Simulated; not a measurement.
# O2Cs2Cu2, PBE: a self-consistent calculation at fixed positions

Program: an electronic-structure code (development build), plane waves with its own PAW datasets. The cell matches entry 1536681 of the Crystallography Open Database, at 0.980 times its volume per atom.

## Input

Lengths are in Å, energies in eV and positions fractional. Keys for the starting density, mixing and convergence are left out.

```yaml
crystal:
  lattice:
    - [-5.05131009, 0.0, 0.0]
    - [0.0, -5.084085, 2.92938244]
    - [0.0, 5.084085, 2.92938244]
  atoms:
    - { symbol: O, position: [0.75, 0.1337, 0.8679] }
    - { symbol: O, position: [0.25, 0.8679, 0.1337] }
    - { symbol: Cs, position: [0.75, 0.6725, 0.3275] }
    - { symbol: Cs, position: [0.25, 0.3275, 0.6725] }
    - { symbol: Cu, position: [0.0, 0.0062, 0.0062] }
    - { symbol: Cu, position: [0.5, 0.0062, 0.0062] }
kpoints:
  mp_grid: { grid: [4, 4, 4], shift: [0.5, 0.5, 0.5] }
magnetization:
  spin_polarized: false
scf:
  occupations: { method: gaussian, width: 0.0352 }
  lower_state_search: "off"
hamiltonian:
  pseudopotentials: { kind: paw }
  xc: pbe
basis:
  ecutwfc: 420
```

## Result

- Free energy: -25727.4788 eV per cell, -4287.9131 eV per atom (its zero depends on the PAW datasets)
- Energy extrapolated to zero smearing: -25727.4788 eV per cell
- Valence electrons: 68
- k-points at the start of the run: 12
- Spin: not polarised

Electrons near each atom are the smooth valence density's integral over a sphere (radii in Å: O 0.95, Cs 1.40, Cu 1.40). The spheres may overlap, only waves up to 11 Å⁻¹ are summed, and the values aren't ionic charges.

| Atom | Electrons |
|---|---|
| O 1 | 5.63 |
| O 2 | 5.63 |
| Cs 3 | 6.69 |
| Cs 4 | 6.69 |
| Cu 5 | 19.09 |
| Cu 6 | 19.09 |

Long-wave Fourier components of the smooth valence density, as the integral over the cell of the density times exp(-iG·r), in electrons:

| h k l | d, Å | Re | Im |
|---|---|---|---|
| 0 1 -1 | 5.084 | 26.4 | 0.00 |
| 0 0 1 | 5.076 | 36.3 | -1.38 |
| 0 1 0 | 5.076 | 36.3 | -1.38 |
| 1 1 -1 | 3.583 | 16.7 | 0.00 |
| 1 -1 1 | 3.583 | -16.7 | 0.00 |
| 1 0 1 | 3.581 | -0.19 | 0.03 |
| 1 0 -1 | 3.581 | 0.19 | 0.03 |
| 1 1 0 | 3.581 | 0.19 | -0.03 |
| 1 -1 0 | 3.581 | -0.19 | -0.03 |
| 0 1 -2 | 2.934 | 27.2 | 1.09 |
| 0 2 -1 | 2.934 | 27.2 | -1.09 |
| 0 1 1 | 2.929 | 43.0 | -2.33 |
| 0 2 -2 | 2.542 | 17.5 | 0.00 |
| 0 0 2 | 2.538 | 23.5 | -2.06 |

This state isn't known to be the ground state.
